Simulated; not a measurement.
# NHo3In, r2SCANh: a self-consistent calculation at fixed positions

Program: an electronic-structure code (development build), plane waves with its own PAW datasets. The cell is a known structure type with other elements put in, at an estimated volume. It was generated, and needn't be a real material.

## Input

Lengths are in Å, energies in eV and positions fractional. Keys for the starting density, mixing and convergence are left out.

```yaml
crystal:
  lattice:
    - [4.789756, 0.0, 0.0]
    - [0.0, 4.789756, 0.0]
    - [0.0, 0.0, 4.789756]
  atoms:
    - { symbol: "N", position: [0.5, 0.5, 0.5], spin: 0.0 }
    - { symbol: Ho, position: [0.5, 0.5, 0.0], spin: 4.0 }
    - { symbol: Ho, position: [0.0, 0.5, 0.5], spin: -4.0 }
    - { symbol: Ho, position: [0.5, 0.0, 0.5], spin: -4.0 }
    - { symbol: In, position: [0.0, 0.0, 0.0], spin: 0.0 }
kpoints:
  mp_grid: { grid: [2, 2, 2], shift: [0, 0, 0] }
magnetization:
  spin_polarized: true
scf:
  occupations: { method: fermi_dirac }
hamiltonian:
  pseudopotentials: { kind: paw }
  xc: r2scanh
basis:
  ecutwfc: 500
```

## Result

The hybrid ran on the mesh above. Its free energy and density were then corrected to a 4×4×4 mesh, by adding the change that an r2SCAN run showed between the two meshes.

- Free energy: -39993.7330 eV per cell, -7998.7466 eV per atom (its zero depends on the PAW datasets)
- Valence electrons: 81
- Spin: collinear
- Total spin moment of the cell: about -4.0 μB

Electrons near each atom are the smooth valence density's integral over a sphere (radii in Å: N 1.02, Ho 1.40, In 1.40). The spheres may overlap, only waves up to 11 Å⁻¹ are summed, and the values aren't ionic charges. The spin moments are the program's own, from other spheres that don't overlap.

| Atom | Electrons | Spin moment, μB |
|---|---|---|
| N 1 | 4.91 | 0.02 |
| Ho 2 | 18.85 | 4.02 |
| Ho 3 | 18.84 | -3.99 |
| Ho 4 | 18.85 | -4.01 |
| In 5 | 11.58 | 0.01 |

Long-wave Fourier components of the smooth valence density, as its integral over the cell times exp(-iG·r), in electrons:

| h k l | d, Å | Re | Im |
|---|---|---|---|
| 0 0 1 | 4.790 | -11.1 | 0.00 |
| 0 1 0 | 4.790 | -11.1 | 0.00 |
| 1 0 0 | 4.790 | -11.1 | 0.00 |
| 0 1 1 | 3.387 | -2.22 | 0.00 |
| 0 1 -1 | 3.387 | -2.22 | 0.00 |
| 1 0 1 | 3.387 | -2.21 | 0.00 |
| 1 0 -1 | 3.387 | -2.21 | 0.00 |
| 1 1 0 | 3.387 | -2.21 | 0.00 |
| 1 -1 0 | 3.387 | -2.21 | 0.00 |
| 1 1 1 | 2.765 | 41.6 | 0.00 |
| 1 1 -1 | 2.765 | 41.6 | 0.00 |
| 1 -1 1 | 2.765 | 41.6 | 0.00 |
| 1 -1 -1 | 2.765 | 41.6 | 0.00 |
| 0 0 2 | 2.395 | 42.3 | 0.00 |

A later search on this cell and these settings reached a state 12 meV per atom lower, so the state above isn't the ground state. A hybrid can settle in a wrong state on a partly filled d or f shell, so these values are doubtful.
